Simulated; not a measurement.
# Pr2O8Cr2, PBE: a self-consistent calculation at fixed positions

Program: an electronic-structure code (development build), plane waves with its own PAW datasets. The cell is a known structure type with other elements put in, then strained and with its atoms displaced. It was generated, and needn't be a real material.

## Input

Lengths are in Å, energies in eV and positions fractional. Keys for the starting density, mixing and convergence are left out.

```yaml
crystal:
  lattice:
    - [-3.55255, 3.806225, 3.348666]
    - [3.591813, -3.633536, 3.196872]
    - [3.5076, 3.588586, -3.152202]
  atoms:
    - { symbol: Pr, position: [0.878482, 0.115273, 0.760574] }
    - { symbol: Pr, position: [0.145113, 0.892603, 0.261842] }
    - { symbol: O, position: [0.641089, 0.196804, 0.438209] }
    - { symbol: O, position: [0.188622, 0.262792, 0.567142] }
    - { symbol: O, position: [0.24433, 0.179251, 0.044107] }
    - { symbol: O, position: [0.201039, 0.624363, 0.924543] }
    - { symbol: O, position: [0.35828, 0.802622, 0.563331] }
    - { symbol: O, position: [0.819171, 0.361135, 0.058048] }
    - { symbol: O, position: [0.734065, 0.795406, 0.928553] }
    - { symbol: O, position: [0.813831, 0.736557, 0.431323] }
    - { symbol: Cr, position: [0.629285, 0.381188, 0.248874] }
    - { symbol: Cr, position: [0.390987, 0.630213, 0.773577] }
kpoints:
  mp_grid: { grid: [4, 4, 4], shift: [0.5, 0.0, 0.5] }
magnetization:
  spin_polarized: false
scf:
  occupations: { method: fermi_dirac }
  lower_state_search: "off"
hamiltonian:
  pseudopotentials: { kind: paw }
  xc: pbe
basis:
  ecutwfc: 420
```

## Result

- Free energy: -25173.1674 eV per cell, -2097.7640 eV per atom (its zero depends on the PAW datasets)
- Energy extrapolated to zero smearing: -25172.7304 eV per cell
- Valence electrons: 102
- k-points at the start of the run: 32
- Spin: not polarised

Electrons near each atom are the smooth valence density's integral over a sphere (radii in Å: Pr 1.40, O 0.95, Cr 1.40). The spheres may overlap, only waves up to 11 Å⁻¹ are summed, and the values aren't ionic charges.

| Atom | Electrons |
|---|---|
| Pr 1 | 10.52 |
| Pr 2 | 10.42 |
| O 3 | 5.62 |
| O 4 | 5.67 |
| O 5 | 5.62 |
| O 6 | 5.75 |
| O 7 | 5.61 |
| O 8 | 5.66 |
| O 9 | 5.69 |
| O 10 | 5.70 |
| Cr 11 | 14.65 |
| Cr 12 | 15.41 |

Long-wave Fourier components of the smooth valence density, as its integral over the cell times exp(-iG·r), in electrons:

| h k l | d, Å | Re | Im |
|---|---|---|---|
| 1 -1 0 | 5.152 | 0.93 | 0.83 |
| 0 0 1 | 5.086 | 1.79 | 1.30 |
| 1 0 0 | 5.030 | -3.91 | -0.17 |
| 0 1 0 | 4.840 | -3.47 | 0.13 |
| 1 0 -1 | 4.779 | -5.57 | 0.00 |
| 0 1 -1 | 4.772 | 4.22 | -0.09 |
| 1 -1 1 | 3.693 | -39.7 | 4.80 |
| 1 -1 -1 | 3.549 | 40.5 | 1.43 |
| 1 1 -1 | 3.269 | 1.83 | -1.21 |
| 2 -1 0 | 2.992 | 14.8 | -0.44 |
| 1 0 1 | 2.980 | 14.2 | -0.94 |
| 0 1 1 | 2.901 | -16.3 | 0.04 |
| 2 -1 -1 | 2.899 | -16.1 | -0.80 |
| 1 -2 1 | 2.894 | 17.0 | -0.69 |

This state isn't known to be the ground state.
